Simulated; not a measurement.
# SnOYb3, a composed functional: a self-consistent calculation at fixed positions

Program: an electronic-structure code (development build), plane waves with its own PAW datasets. The cell matches entry 1535981 of the Crystallography Open Database, at 0.976 times its volume per atom.

## Input

Lengths are in Å, energies in eV and positions fractional. Keys for the starting density, mixing and convergence are left out.

```yaml
crystal:
  lattice:
    - [4.798103, 0.0, 0.0]
    - [0.0, 4.798103, 0.0]
    - [0.0, 0.0, 4.798103]
  atoms:
    - { symbol: Sn, position: [0.0, 0.0, 0.0] }
    - { symbol: O, position: [0.5, 0.5, 0.5] }
    - { symbol: Yb, position: [0.0, 0.5, 0.5] }
    - { symbol: Yb, position: [0.5, 0.0, 0.5] }
    - { symbol: Yb, position: [0.5, 0.5, 0.0] }
kpoints:
  mp_grid: { grid: [4, 4, 4], shift: [0.5, 0.5, 0.5] }
magnetization:
  spin_polarized: false
scf:
  occupations: { method: fermi_dirac }
  lower_state_search: standard
hamiltonian:
  pseudopotentials: { kind: paw }
  xc: { exchange: r2scan, correlation: pbe }
basis:
  ecutwfc: 500
```

## Result

- Free energy: -48023.8869 eV per cell, -9604.7774 eV per atom (its zero depends on the PAW datasets)
- Energy extrapolated to zero smearing: -48023.8264 eV per cell
- Valence electrons: 92
- k-points at the start of the run: 4
- Spin: not polarised

Electrons near each atom are the smooth valence density's integral over a sphere (radii in Å: Sn 1.40, O 0.95, Yb 1.40). The spheres may overlap, only waves up to 11 Å⁻¹ are summed, and the values aren't ionic charges.

| Atom | Electrons |
|---|---|
| Sn 1 | 12.33 |
| O 2 | 5.73 |
| Yb 3 | 22.12 |
| Yb 4 | 22.12 |
| Yb 5 | 22.12 |

Long-wave Fourier components of the smooth valence density, as its integral over the cell times exp(-iG·r), in electrons:

| h k l | d, Å | Re | Im |
|---|---|---|---|
| 0 0 1 | 4.798 | -14.4 | 0.00 |
| 0 1 0 | 4.798 | -14.4 | 0.00 |
| 1 0 0 | 4.798 | -14.4 | 0.00 |
| 0 1 1 | 3.393 | -3.71 | 0.00 |
| 0 1 -1 | 3.393 | -3.71 | 0.00 |
| 1 0 1 | 3.393 | -3.71 | 0.00 |
| 1 0 -1 | 3.393 | -3.71 | 0.00 |
| 1 1 0 | 3.393 | -3.71 | 0.00 |
| 1 -1 0 | 3.393 | -3.71 | 0.00 |
| 1 1 1 | 2.770 | 50.3 | 0.00 |
| 1 1 -1 | 2.770 | 50.3 | 0.00 |
| 1 -1 1 | 2.770 | 50.3 | 0.00 |
| 1 -1 -1 | 2.770 | 50.3 | 0.00 |
| 0 0 2 | 2.399 | 52.8 | 0.00 |

This state isn't known to be the ground state.
